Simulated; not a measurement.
# Lu2V2O8, r2SCAN: a self-consistent calculation at fixed positions

Program: an electronic-structure code (development build), plane waves with its own PAW datasets. The cell matches entry 9013519 of the Crystallography Open Database, at 0.983 times its volume per atom.

## Input

Lengths are in Å, energies in eV and positions fractional. Keys for the starting density, mixing and convergence are left out.

```yaml
crystal:
  lattice:
    - [-3.49235895, 3.49235895, 3.10022554]
    - [3.49235895, -3.49235895, 3.10022554]
    - [3.49235895, 3.49235895, -3.10022554]
  atoms:
    - { symbol: Lu, position: [0.875, 0.125, 0.75] }
    - { symbol: Lu, position: [0.125, 0.875, 0.25] }
    - { symbol: V, position: [0.625, 0.375, 0.25] }
    - { symbol: V, position: [0.375, 0.625, 0.75] }
    - { symbol: O, position: [0.6392, 0.2032, 0.436] }
    - { symbol: O, position: [0.2032, 0.2672, 0.564] }
    - { symbol: O, position: [0.2672, 0.2032, 0.064] }
    - { symbol: O, position: [0.2032, 0.6392, 0.936] }
    - { symbol: O, position: [0.3608, 0.7968, 0.564] }
    - { symbol: O, position: [0.7968, 0.3608, 0.064] }
    - { symbol: O, position: [0.7328, 0.7968, 0.936] }
    - { symbol: O, position: [0.7968, 0.7328, 0.436] }
kpoints:
  mp_grid: { grid: [4, 4, 4], shift: [0.0, 0.0, 0.0] }
magnetization:
  spin_polarized: false
scf:
  occupations: { method: methfessel_paxton, width: 0.1026 }
  lower_state_search: "off"
hamiltonian:
  pseudopotentials: { kind: paw }
  xc: r2scan
basis:
  ecutwfc: 500
```

## Result

- Free energy: -39888.3031 eV per cell, -3324.0253 eV per atom (its zero depends on the PAW datasets)
- Energy extrapolated to zero smearing: -39888.3031 eV per cell
- Valence electrons: 124
- k-points at the start of the run: 13
- Spin: not polarised

Electrons near each atom are the smooth valence density's integral over a sphere (radii in Å: Lu 1.40, V 1.40, O 0.95). The spheres may overlap, only waves up to 11 Å⁻¹ are summed, and the values aren't ionic charges.

| Atom | Electrons |
|---|---|
| Lu 1 | 22.93 |
| Lu 2 | 22.93 |
| V 3 | 15.28 |
| V 4 | 15.28 |
| O 5 | 5.81 |
| O 6 | 5.81 |
| O 7 | 5.81 |
| O 8 | 5.81 |
| O 9 | 5.81 |
| O 10 | 5.81 |
| O 11 | 5.81 |
| O 12 | 5.81 |

Long-wave Fourier components of the smooth valence density, as its integral over the cell times exp(-iG·r), in electrons:

| h k l | d, Å | Re | Im |
|---|---|---|---|
| 0 1 0 | 4.637 | 12.9 | 0.00 |
| 0 1 -1 | 4.637 | -12.9 | 0.00 |
| 1 0 0 | 4.637 | 12.9 | 0.00 |
| 1 0 -1 | 4.637 | 12.9 | 0.00 |
| 1 -1 1 | 3.492 | -60.9 | 0.00 |
| 1 -1 -1 | 3.492 | 60.9 | 0.00 |
| 0 1 1 | 2.790 | 2.45 | 0.00 |
| 0 1 -2 | 2.790 | -2.45 | 0.00 |
| 1 0 1 | 2.790 | -2.45 | 0.00 |
| 1 0 -2 | 2.790 | -2.45 | 0.00 |
| 1 -2 0 | 2.790 | -2.45 | 0.00 |
| 1 -2 1 | 2.790 | -2.45 | 0.00 |
| 2 -1 0 | 2.790 | -2.45 | 0.00 |
| 2 -1 -1 | 2.790 | 2.45 | 0.00 |

This state isn't known to be the ground state.
